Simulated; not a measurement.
# In2Bi2, a composed functional: a self-consistent calculation at fixed positions

Program: an electronic-structure code (development build), plane waves with its own PAW datasets. The cell is a known structure type with other elements put in, at an estimated volume. It was generated, and needn't be a real material.

## Input

Lengths are in Å, energies in eV and positions fractional. Keys for the starting density, mixing and convergence are left out.

```yaml
crystal:
  lattice:
    - [4.463436, 0.0, 0.0]
    - [2.231718, -5.988576, 0.0]
    - [0.0, 0.0, -4.600253]
  atoms:
    - { symbol: In, position: [0.3986, 0.2028, 0.75] }
    - { symbol: In, position: [0.6014, 0.7972, 0.25] }
    - { symbol: Bi, position: [0.1443, 0.7114, 0.75] }
    - { symbol: Bi, position: [0.8557, 0.2886, 0.25] }
kpoints:
  mp_grid: { grid: [3, 2, 3], shift: [0, 0, 0] }
magnetization:
  spin_polarized: false
scf:
  occupations: { method: methfessel_paxton, width: 0.0245 }
hamiltonian:
  pseudopotentials: { kind: paw }
  xc: { preset: r2scan0, exx: 0.098 }
basis:
  ecutwfc: 500
```

## Result

The hybrid ran on the mesh above. Its free energy and density were then corrected to a 4×3×4 mesh, by adding the change that an r2SCAN run showed between the two meshes.

- Free energy: -36043.0079 eV per cell, -9010.7520 eV per atom (its zero depends on the PAW datasets)
- Valence electrons: 56
- k-points at the start of the run: 8
- Spin: not polarised

Electrons near each atom are the smooth valence density's integral over a sphere (radii in Å: In 1.40, Bi 1.40). The spheres may overlap, only waves up to 11 Å⁻¹ are summed, and the values aren't ionic charges.

| Atom | Electrons |
|---|---|
| In 1 | 11.35 |
| In 2 | 11.35 |
| Bi 3 | 12.77 |
| Bi 4 | 12.77 |

Long-wave Fourier components of the smooth valence density, as its integral over the cell times exp(-iG·r), in electrons:

| h k l | d, Å | Re | Im |
|---|---|---|---|
| 0 1 0 | 5.989 | 0.45 | 0.00 |
| 1 0 0 | 4.183 | -2.41 | 0.00 |
| 1 1 0 | 4.183 | -2.41 | 0.00 |
| 0 1 1 | 3.648 | -1.64 | 0.00 |
| 0 1 -1 | 3.648 | 1.64 | 0.00 |
| 1 0 1 | 3.095 | 22.0 | 0.00 |
| 1 0 -1 | 3.095 | -22.0 | 0.00 |
| 1 1 1 | 3.095 | -22.0 | 0.00 |
| 1 1 -1 | 3.095 | 22.0 | 0.00 |
| 0 2 0 | 2.994 | -26.4 | 0.00 |
| 1 2 0 | 2.976 | -9.23 | 0.00 |
| 1 -1 0 | 2.976 | -9.20 | 0.00 |
| 0 2 1 | 2.510 | 12.9 | 0.00 |
| 0 2 -1 | 2.510 | -12.9 | 0.00 |

This state isn't known to be the ground state.
